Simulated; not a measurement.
# VNi6AgP2, a composed functional: a self-consistent calculation at fixed positions

Program: an electronic-structure code (development build), plane waves with its own PAW datasets. The cell is a known structure type with other elements put in, at an estimated volume. It was generated, and needn't be a real material.

## Input

Lengths are in Å, energies in eV and positions fractional. Keys for the starting density, mixing and convergence are left out.

```yaml
crystal:
  lattice:
    - [5.262481, 0.0, 0.0]
    - [2.631241, -4.573617, 0.0]
    - [1.676982, 0.0, -5.54744]
  atoms:
    - { symbol: V, position: [0.327, 0.346, 0.0] }
    - { symbol: Ni, position: [0.3872, 0.6594, 0.7402] }
    - { symbol: Ni, position: [0.9534, 0.6594, 0.2598] }
    - { symbol: Ag, position: [0.668, 0.664, 0.0] }
    - { symbol: Ni, position: [0.7231, 0.0476, 0.7484] }
    - { symbol: Ni, position: [0.2293, 0.0476, 0.2516] }
    - { symbol: P, position: [0.0511, 0.0, 0.8354] }
    - { symbol: P, position: [0.9489, 0.0, 0.1646] }
    - { symbol: Ni, position: [0.5641, 0.3214, 0.2547] }
    - { symbol: Ni, position: [0.1145, 0.3214, 0.7453] }
kpoints:
  mp_grid: { grid: [4, 4, 3], shift: [0.0, 0.5, 0.5] }
magnetization:
  spin_polarized: false
scf:
  occupations: { method: fermi_dirac }
  lower_state_search: "off"
hamiltonian:
  pseudopotentials: { kind: paw }
  xc: { exchange: r2scan, correlation: pbesol }
basis:
  ecutwfc: 500
```

## Result

- Free energy: -47142.9054 eV per cell, -4714.2905 eV per atom (its zero depends on the PAW datasets)
- Energy extrapolated to zero smearing: -47142.8297 eV per cell
- Valence electrons: 150
- k-points at the start of the run: 16
- Spin: not polarised

Electrons near each atom are the smooth valence density's integral over a sphere (radii in Å: V 1.40, Ni 1.38, Ag 1.40, P 1.39). The spheres may overlap, only waves up to 11 Å⁻¹ are summed, and the values aren't ionic charges.

| Atom | Electrons |
|---|---|
| V 1 | 13.41 |
| Ni 2 | 18.36 |
| Ni 3 | 18.36 |
| Ag 4 | 18.60 |
| Ni 5 | 18.34 |
| Ni 6 | 18.34 |
| P 7 | 8.04 |
| P 8 | 8.04 |
| Ni 9 | 18.32 |
| Ni 10 | 18.32 |

Long-wave Fourier components of the smooth valence density, as its integral over the cell times exp(-iG·r), in electrons:

| h k l | d, Å | Re | Im |
|---|---|---|---|
| 0 0 1 | 5.547 | 28.5 | 0.00 |
| 0 1 0 | 4.574 | -8.01 | -6.40 |
| 1 0 0 | 4.412 | -6.52 | -5.67 |
| 1 1 0 | 4.412 | -6.52 | 5.67 |
| 1 1 1 | 3.979 | -7.51 | 0.54 |
| 1 0 1 | 3.979 | -7.51 | -0.54 |
| 0 1 1 | 3.529 | -8.88 | 3.74 |
| 0 1 -1 | 3.529 | -8.88 | 3.74 |
| 1 0 -1 | 3.092 | -9.78 | 8.86 |
| 1 1 -1 | 3.092 | -9.78 | -8.86 |
| 0 0 2 | 2.774 | -60.3 | 0.00 |
| 1 0 2 | 2.673 | -11.5 | 12.9 |
| 1 1 2 | 2.673 | -11.5 | -12.9 |
| 1 2 0 | 2.608 | 19.4 | -0.29 |

This state isn't known to be the ground state.
